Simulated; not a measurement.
# O2CoHf2, a composed functional: a self-consistent calculation at fixed positions

Program: an electronic-structure code (development build), plane waves with its own PAW datasets. The cell is a known structure type with other elements put in, then strained and with its atoms displaced. It was generated, and needn't be a real material.

## Input

Lengths are in Å, energies in eV and positions fractional. Keys for the starting density, mixing and convergence are left out.

```yaml
crystal:
  lattice:
    - [3.479597, -0.001864, -0.003505]
    - [-1.741413, 3.009014, 0.035877]
    - [-0.006186, 0.06955, 6.080496]
  atoms:
    - { symbol: O, position: [0.326082, 0.661674, 0.628497] }
    - { symbol: O, position: [0.678356, 0.355774, 0.36657] }
    - { symbol: Co, position: [0.009967, 0.003596, 0.003651], spin: 3.0 }
    - { symbol: Hf, position: [0.359673, 0.645449, 0.275197] }
    - { symbol: Hf, position: [0.657681, 0.317528, 0.710948] }
kpoints:
  mp_grid: { grid: [6, 6, 3], shift: [0, 0, 0] }
magnetization:
  spin_polarized: true
scf:
  occupations: { method: cold, width: 0.0446 }
hamiltonian:
  pseudopotentials: { kind: paw }
  xc:
    exchange: pbe
    correlation: pbe
    exx: { coeff: 0.154, omega: 0.323 }
basis:
  ecutwfc: 420
```

## Result

- Free energy: -37705.1453 eV per cell, -7541.0291 eV per atom (its zero depends on the PAW datasets)
- Energy extrapolated to zero smearing: -37705.1454 eV per cell
- Valence electrons: 81
- k-points at the start of the run: 56
- Spin: collinear
- Total spin moment of the cell: about -0.3 μB

Electrons near each atom are the smooth valence density's integral over a sphere (radii in Å: O 0.95, Co 1.39, Hf 1.40). The spheres may overlap, only waves up to 11 Å⁻¹ are summed, and the values aren't ionic charges. The spin moments are the program's own, from other spheres that don't overlap.

| Atom | Electrons | Spin moment, μB |
|---|---|---|
| O 1 | 5.92 | 0.05 |
| O 2 | 5.95 | 0.04 |
| Co 3 | 16.89 | -1.06 |
| Hf 4 | 24.53 | 0.06 |
| Hf 5 | 24.40 | 0.06 |

Long-wave Fourier components of the smooth valence density, as its integral over the cell times exp(-iG·r), in electrons:

| h k l | d, Å | Re | Im |
|---|---|---|---|
| 0 0 1 | 6.079 | -0.98 | -0.89 |
| 0 0 2 | 3.040 | -20.0 | -3.40 |
| 1 -1 0 | 3.013 | -4.82 | 1.64 |
| 1 0 0 | 3.011 | -12.0 | 0.38 |
| 0 1 0 | 3.007 | -10.3 | -2.09 |
| 0 1 1 | 2.720 | 40.4 | 4.38 |
| 1 -1 -1 | 2.714 | -6.06 | 5.74 |
| 1 0 1 | 2.708 | -1.67 | -0.77 |
| 1 0 -1 | 2.688 | 38.1 | -3.25 |
| 1 -1 1 | 2.686 | 40.6 | -4.88 |
| 0 1 -1 | 2.672 | -3.38 | -2.32 |
| 0 1 2 | 2.163 | 19.4 | -0.13 |
| 1 -1 -2 | 2.154 | 22.7 | -4.86 |
| 1 0 2 | 2.149 | 26.9 | -0.45 |

This state isn't known to be the ground state.
